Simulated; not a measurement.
# Y2Na2S4, r2SCAN: a self-consistent calculation at fixed positions

Program: an electronic-structure code (development build), plane waves with its own PAW datasets. The cell is a slab in vacuum. It was generated, and needn't be a real material.

## Input

Lengths are in Å, energies in eV and positions fractional. Keys for the starting density, mixing and convergence are left out.

```yaml
crystal:
  lattice:
    - [3.978237, 0.0, 0.0]
    - [1.996995, 6.688457, 0.0]
    - [0.0, 0.0, 16.705318]
  atoms:
    - { symbol: "Y", position: [0.337372, 0.463275, 0.078394] }
    - { symbol: "Y", position: [0.880487, 0.383994, 0.279114] }
    - { symbol: Na, position: [0.617621, 0.924827, 0.178401] }
    - { symbol: Na, position: [0.157173, 0.839031, 0.381422] }
    - { symbol: S, position: [0.700994, 0.715717, 0.023634] }
    - { symbol: S, position: [0.251176, 0.625907, 0.230872] }
    - { symbol: S, position: [0.96339, 0.211051, 0.130127] }
    - { symbol: S, position: [0.512712, 0.127317, 0.332291] }
kpoints:
  mp_grid: { grid: [5, 3, 1], shift: [0.5, 0.5, 0.0] }
magnetization:
  spin_polarized: false
scf:
  occupations: { method: cold, width: 0.0183 }
  lower_state_search: "off"
hamiltonian:
  pseudopotentials: { kind: paw }
  xc: r2scan
basis:
  ecutwfc: 500
```

## Result

- Free energy: -14333.3529 eV per cell, -1791.6691 eV per atom (its zero depends on the PAW datasets)
- Energy extrapolated to zero smearing: -14333.3529 eV per cell
- Valence electrons: 64
- k-points at the start of the run: 8
- Spin: not polarised

Electrons near each atom are the smooth valence density's integral over a sphere (radii in Å: Y 1.40, Na 1.40, S 1.32). The spheres may overlap, only waves up to 11 Å⁻¹ are summed, and the values aren't ionic charges.

| Atom | Electrons |
|---|---|
| Y 1 | 8.74 |
| Y 2 | 8.80 |
| Na 3 | 8.26 |
| Na 4 | 8.18 |
| S 5 | 5.25 |
| S 6 | 5.43 |
| S 7 | 5.39 |
| S 8 | 5.33 |

Long-wave Fourier components of the smooth valence density, as its integral over the cell times exp(-iG·r), in electrons:

| h k l | d, Å | Re | Im |
|---|---|---|---|
| 0 0 1 | 16.705 | 12.7 | -45.5 |
| 0 0 2 | 8.353 | -11.6 | -6.49 |
| 0 1 0 | 6.689 | -3.47 | 2.61 |
| 0 1 1 | 6.209 | -10.1 | 0.79 |
| 0 1 -1 | 6.209 | -7.51 | -0.49 |
| 0 0 3 | 5.568 | 6.14 | -6.13 |
| 0 1 2 | 5.221 | -5.00 | 11.7 |
| 0 1 -2 | 5.221 | 0.65 | -0.43 |
| 0 1 3 | 4.279 | -1.98 | -1.32 |
| 0 1 -3 | 4.279 | -8.00 | 3.26 |
| 0 0 4 | 4.176 | -5.62 | -6.38 |
| 1 1 0 | 3.814 | 0.40 | 2.01 |
| 1 0 0 | 3.812 | -1.24 | -1.19 |
| 1 1 1 | 3.719 | -6.09 | 1.55 |

This state isn't known to be the ground state.
